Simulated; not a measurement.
# Ge4Cd2Bi4, HSE06: a self-consistent calculation at fixed positions

Program: an electronic-structure code (development build), plane waves with its own PAW datasets. The cell is a known structure type with other elements put in, then strained and with its atoms displaced. It was generated, and needn't be a real material.

## Input

Lengths are in Å, energies in eV and positions fractional. Keys for the starting density, mixing and convergence are left out.

```yaml
crystal:
  lattice:
    - [7.512743, 0.140474, 0.040985]
    - [0.140474, 7.452896, 0.096057]
    - [0.024074, 0.056422, 4.481719]
  atoms:
    - { symbol: Ge, position: [0.093592, 0.628132, 0.480756] }
    - { symbol: Ge, position: [0.357642, 0.151793, 0.484871] }
    - { symbol: Ge, position: [0.835394, 0.396786, 0.517078] }
    - { symbol: Ge, position: [0.627693, 0.8581, 0.476017] }
    - { symbol: Cd, position: [0.980261, 0.996861, 0.522694] }
    - { symbol: Cd, position: [0.498524, 0.497223, 0.52376] }
    - { symbol: Bi, position: [0.174412, 0.366998, 0.993428] }
    - { symbol: Bi, position: [0.707081, 0.176277, 0.998469] }
    - { symbol: Bi, position: [0.807671, 0.660476, 0.026758] }
    - { symbol: Bi, position: [0.32945, 0.810689, 0.92252] }
kpoints:
  mp_grid: { grid: [1, 1, 2], shift: [0, 0, 0] }
magnetization:
  spin_polarized: false
scf:
  occupations: { method: fermi_dirac }
hamiltonian:
  pseudopotentials: { kind: paw }
  xc: hse06
basis:
  ecutwfc: 420
```

## Result

The hybrid ran on the mesh above. Its free energy and density were then corrected to a 3×3×4 mesh, by adding the change that a PBE run showed between the two meshes.

- Free energy: -83297.5387 eV per cell, -8329.7539 eV per atom (its zero depends on the PAW datasets)
- Valence electrons: 156
- k-points at the start of the run: 2
- Spin: not polarised

Electrons near each atom are the smooth valence density's integral over a sphere (radii in Å: Ge 1.40, Cd 1.40, Bi 1.40). The spheres may overlap, only waves up to 11 Å⁻¹ are summed, and the values aren't ionic charges.

| Atom | Electrons |
|---|---|
| Ge 1 | 12.78 |
| Ge 2 | 12.62 |
| Ge 3 | 12.88 |
| Ge 4 | 12.71 |
| Cd 5 | 18.65 |
| Cd 6 | 18.74 |
| Bi 7 | 12.76 |
| Bi 8 | 12.73 |
| Bi 9 | 12.82 |
| Bi 10 | 12.72 |

Long-wave Fourier components of the smooth valence density, as its integral over the cell times exp(-iG·r), in electrons:

| h k l | d, Å | Re | Im |
|---|---|---|---|
| 1 0 0 | 7.508 | 1.04 | 7.04 |
| 0 1 0 | 7.447 | -8.75 | 2.88 |
| 1 1 0 | 5.389 | 2.73 | 1.95 |
| 1 -1 0 | 5.191 | 4.15 | 0.13 |
| 0 0 1 | 4.480 | -36.3 | 5.60 |
| 0 1 1 | 3.883 | -1.52 | -0.01 |
| 1 0 1 | 3.865 | 5.25 | -3.68 |
| 1 0 -1 | 3.830 | -3.23 | -0.71 |
| 0 1 -1 | 3.797 | -0.62 | -1.24 |
| 2 0 0 | 3.754 | -0.07 | 5.01 |
| 0 2 0 | 3.724 | 9.19 | 0.94 |
| 1 1 1 | 3.489 | -8.67 | 9.46 |
| 1 -1 -1 | 3.410 | -19.8 | 9.47 |
| 2 1 0 | 3.404 | 8.13 | 12.5 |

This state isn't known to be the ground state.
